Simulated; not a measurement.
# NaCrSe2, a composed functional: a self-consistent calculation at fixed positions

Program: an electronic-structure code (development build), plane waves with its own PAW datasets. The cell is strained, with displaced atoms. It was generated, and needn't be a real material.

## Input

Lengths are in Å, energies in eV and positions fractional. Keys for the starting density, mixing and convergence are left out.

```yaml
crystal:
  lattice:
    - [1.914904, 3.271608, 0.067057]
    - [-2.01178, 3.32754, 0.001196]
    - [0.152263, -2.127935, 6.666745]
  atoms:
    - { symbol: Na, position: [0.515884, 0.508931, 0.496344] }
    - { symbol: Cr, position: [0.946866, 0.046813, 0.019149] }
    - { symbol: Se, position: [0.301454, 0.22345, 0.797712] }
    - { symbol: Se, position: [0.71498, 0.770941, 0.193994] }
kpoints:
  mp_grid: { grid: [5, 5, 3], shift: [0.5, 0.0, 0.0] }
magnetization:
  spin_polarized: false
scf:
  occupations: { method: fermi_dirac, width: 0.1329 }
  lower_state_search: "off"
hamiltonian:
  pseudopotentials: { kind: paw }
  xc:
    exchange: { pbe: { weight: 1.0, kappa: 0.986, mu: 0.169 } }
    correlation: pbe
basis:
  ecutwfc: 420
```

## Result

- Free energy: -15732.2622 eV per cell, -3933.0656 eV per atom (its zero depends on the PAW datasets)
- Energy extrapolated to zero smearing: -15732.0780 eV per cell
- Valence electrons: 55
- k-points at the start of the run: 38
- Spin: not polarised

Electrons near each atom are the smooth valence density's integral over a sphere (radii in Å: Na 1.40, Cr 1.40, Se 1.40). The spheres may overlap, only waves up to 11 Å⁻¹ are summed, and the values aren't ionic charges.

| Atom | Electrons |
|---|---|
| Na 1 | 8.25 |
| Cr 2 | 13.24 |
| Se 3 | 15.00 |
| Se 4 | 15.12 |

Long-wave Fourier components of the smooth valence density, as the integral over the cell of the density times exp(-iG·r), in electrons:

| h k l | d, Å | Re | Im |
|---|---|---|---|
| 0 0 1 | 6.685 | 13.8 | -1.44 |
| 0 1 0 | 3.357 | 6.15 | -2.46 |
| 0 0 2 | 3.343 | -1.95 | -3.02 |
| 1 0 0 | 3.306 | -3.70 | 4.29 |
| 0 1 -1 | 3.253 | -3.89 | -2.08 |
| 1 1 -1 | 3.243 | -1.66 | 3.08 |
| 1 1 0 | 3.153 | -5.99 | 0.10 |
| 1 0 -1 | 3.122 | -6.96 | 5.18 |
| 1 0 1 | 2.827 | 32.5 | 0.99 |
| 0 1 1 | 2.798 | 34.9 | -2.93 |
| 1 1 -2 | 2.728 | 32.1 | -0.36 |
| 0 1 -2 | 2.626 | -12.0 | 0.65 |
| 1 1 1 | 2.575 | -6.24 | 0.25 |
| 1 0 -2 | 2.512 | -6.25 | 6.12 |

This state isn't known to be the ground state. Spin polarisation was switched off, and a magnetic state may lie much lower.
